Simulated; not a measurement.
# Li2S4Cu2, r2SCAN +U: a self-consistent calculation at fixed positions

Program: an electronic-structure code (development build), plane waves with its own PAW datasets. The cell is a known structure type with other elements put in, at an estimated volume. It was generated, and needn't be a real material.

## Input

Lengths are in Å, energies in eV and positions fractional. Keys for the starting density, mixing and convergence are left out.

```yaml
crystal:
  lattice:
    - [0.0, 2.99781286, 0.0]
    - [6.93008193, -2.99781286, 0.0]
    - [-0.05868161, 1.49890643, -5.72171461]
  atoms:
    - { symbol: Li, position: [0.5, 0.25, 0.5] }
    - { symbol: Li, position: [0.5, 0.75, 0.5] }
    - { symbol: S, position: [0.3334, 0.44475, 0.2227] }
    - { symbol: S, position: [0.3334, 0.94475, 0.2227] }
    - { symbol: S, position: [0.6666, 0.05525, 0.7773] }
    - { symbol: S, position: [0.6666, 0.55525, 0.7773] }
    - { symbol: Cu, position: [0.0, 0.0, 0.0] }
    - { symbol: Cu, position: [0.0, 0.5, 0.0] }
kpoints:
  mp_grid: { grid: [7, 3, 3], shift: [0.0, 0.5, 0.0] }
magnetization:
  spin_polarized: true
scf:
  occupations: { method: cold, width: 0.0317 }
hamiltonian:
  pseudopotentials: { kind: paw }
  xc: r2scan
  hubbard:
    projectors: all-electron-ortho-atomic
    sites: [{ species: Cu, l: d, u_eff: 4.36 }]
basis:
  ecutwfc: 500
```

## Result

- Free energy: -17296.4795 eV per cell, -2162.0599 eV per atom (its zero depends on the PAW datasets)
- Energy extrapolated to zero smearing: -17296.4795 eV per cell
- Valence electrons: 68
- k-points at the start of the run: 32
- Spin: collinear, with every site's spin moment under 0.01 μB

Electrons near each atom are the smooth valence density's integral over a sphere (radii in Å: Li 1.40, S 1.32, Cu 1.40). The spheres may overlap, only waves up to 11 Å⁻¹ are summed, and the values aren't ionic charges.

| Atom | Electrons |
|---|---|
| Li 1 | 2.71 |
| Li 2 | 2.71 |
| S 3 | 5.82 |
| S 4 | 5.82 |
| S 5 | 5.82 |
| S 6 | 5.82 |
| Cu 7 | 20.13 |
| Cu 8 | 20.13 |

Long-wave Fourier components of the smooth valence density, as its integral over the cell times exp(-iG·r), in electrons:

| h k l | d, Å | Re | Im |
|---|---|---|---|
| 0 0 1 | 5.722 | 33.2 | 0.00 |
| 0 2 0 | 3.465 | 36.7 | 0.00 |
| 0 2 -1 | 2.977 | 27.4 | 0.00 |
| 0 2 1 | 2.950 | 39.9 | 0.00 |
| 0 0 2 | 2.861 | 22.6 | 0.00 |
| 1 0 0 | 2.678 | 19.8 | 0.00 |
| 1 -2 1 | 2.678 | 19.8 | 0.00 |
| 1 0 1 | 2.673 | 22.9 | 0.00 |
| 1 -2 0 | 2.673 | 22.9 | 0.00 |
| 1 0 -1 | 2.236 | 32.0 | 0.00 |
| 1 -2 2 | 2.236 | 32.0 | 0.00 |
| 1 0 2 | 2.227 | 22.6 | 0.00 |
| 1 -2 -1 | 2.227 | 22.6 | 0.00 |
| 0 2 -2 | 2.217 | 16.6 | 0.00 |

This state isn't known to be the ground state.
